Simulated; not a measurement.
# O6HfNa2H6Hg, PBE: a self-consistent calculation at fixed positions

Program: an electronic-structure code (development build), plane waves with its own PAW datasets. The cell is a crystal's, with a point defect. It was generated, and needn't be a real material.

## Input

Lengths are in Å, energies in eV and positions fractional. Keys for the starting density, mixing and convergence are left out.

```yaml
crystal:
  lattice:
    - [3.167168, 1.805385, 4.969556]
    - [-3.140621, 1.813391, 4.949804]
    - [0.020207, -3.69806, 4.988687]
  atoms:
    - { symbol: O, position: [0.579934, 0.867413, 0.298622] }
    - { symbol: O, position: [0.284759, 0.587068, 0.880452] }
    - { symbol: O, position: [0.868793, 0.278387, 0.591608] }
    - { symbol: O, position: [0.406018, 0.128937, 0.716595] }
    - { symbol: O, position: [0.715376, 0.419459, 0.127123] }
    - { symbol: O, position: [0.139751, 0.702975, 0.415913] }
    - { symbol: Hf, position: [0.504502, 0.495125, 0.509326] }
    - { symbol: Na, position: [0.826819, 0.840279, 0.829141] }
    - { symbol: Na, position: [0.15844, 0.186425, 0.167505] }
    - { symbol: H, position: [0.640275, 0.94584, 0.370367] }
    - { symbol: H, position: [0.379231, 0.630637, 0.943655] }
    - { symbol: H, position: [0.933905, 0.36185, 0.645575] }
    - { symbol: H, position: [0.337733, 0.062875, 0.630482] }
    - { symbol: H, position: [0.629228, 0.365605, 0.053229] }
    - { symbol: H, position: [0.06068, 0.636628, 0.351712] }
    - { symbol: Hg, position: [0.501531, 0.850958, 0.647221] }
kpoints:
  mp_grid: { grid: [4, 4, 4], shift: [0.0, 0.0, 0.0] }
magnetization:
  spin_polarized: false
scf:
  occupations: { method: tetrahedron }
  lower_state_search: "off"
hamiltonian:
  pseudopotentials: { kind: paw }
  xc: pbe
basis:
  ecutwfc: 420
```

## Result

- Free energy: -35998.2012 eV per cell, -2249.8876 eV per atom (its zero depends on the PAW datasets)
- Valence electrons: 106
- k-points at the start of the run: 36
- Spin: not polarised

Electrons near each atom are the smooth valence density's integral over a sphere (radii in Å: O 0.95, Hf 1.40, Na 1.40, H 0.66, Hg 1.40). The spheres may overlap, only waves up to 11 Å⁻¹ are summed, and the values aren't ionic charges.

| Atom | Electrons |
|---|---|
| O 1 | 5.90 |
| O 2 | 5.85 |
| O 3 | 5.80 |
| O 4 | 6.08 |
| O 5 | 5.72 |
| O 6 | 5.75 |
| Hf 7 | 24.01 |
| Na 8 | 8.33 |
| Na 9 | 8.25 |
| H 10 | 1.11 |
| H 11 | 1.02 |
| H 12 | 0.95 |
| H 13 | 1.53 |
| H 14 | 0.83 |
| H 15 | 0.87 |
| Hg 16 | 20.59 |

Long-wave Fourier components of the smooth valence density, as its integral over the cell times exp(-iG·r), in electrons:

| h k l | d, Å | Re | Im |
|---|---|---|---|
| 0 0 1 | 5.184 | -29.2 | 14.9 |
| 1 0 0 | 5.134 | -35.8 | 0.68 |
| 0 1 0 | 5.125 | -10.1 | 12.3 |
| 1 1 1 | 4.969 | -17.7 | 1.71 |
| 1 0 1 | 4.438 | 25.2 | -14.6 |
| 0 1 1 | 4.408 | -0.57 | 0.24 |
| 1 1 0 | 4.407 | 6.40 | -12.9 |
| 0 1 -1 | 3.176 | 20.0 | -12.8 |
| 1 0 -1 | 3.170 | 26.0 | 10.9 |
| 1 -1 0 | 3.154 | 9.66 | 11.9 |
| 1 1 2 | 3.102 | 1.10 | 8.40 |
| 2 1 1 | 3.080 | -4.98 | -2.02 |
| 1 2 1 | 3.066 | 16.8 | 11.2 |
| 1 1 -1 | 2.703 | -7.80 | 9.68 |

This state isn't known to be the ground state.
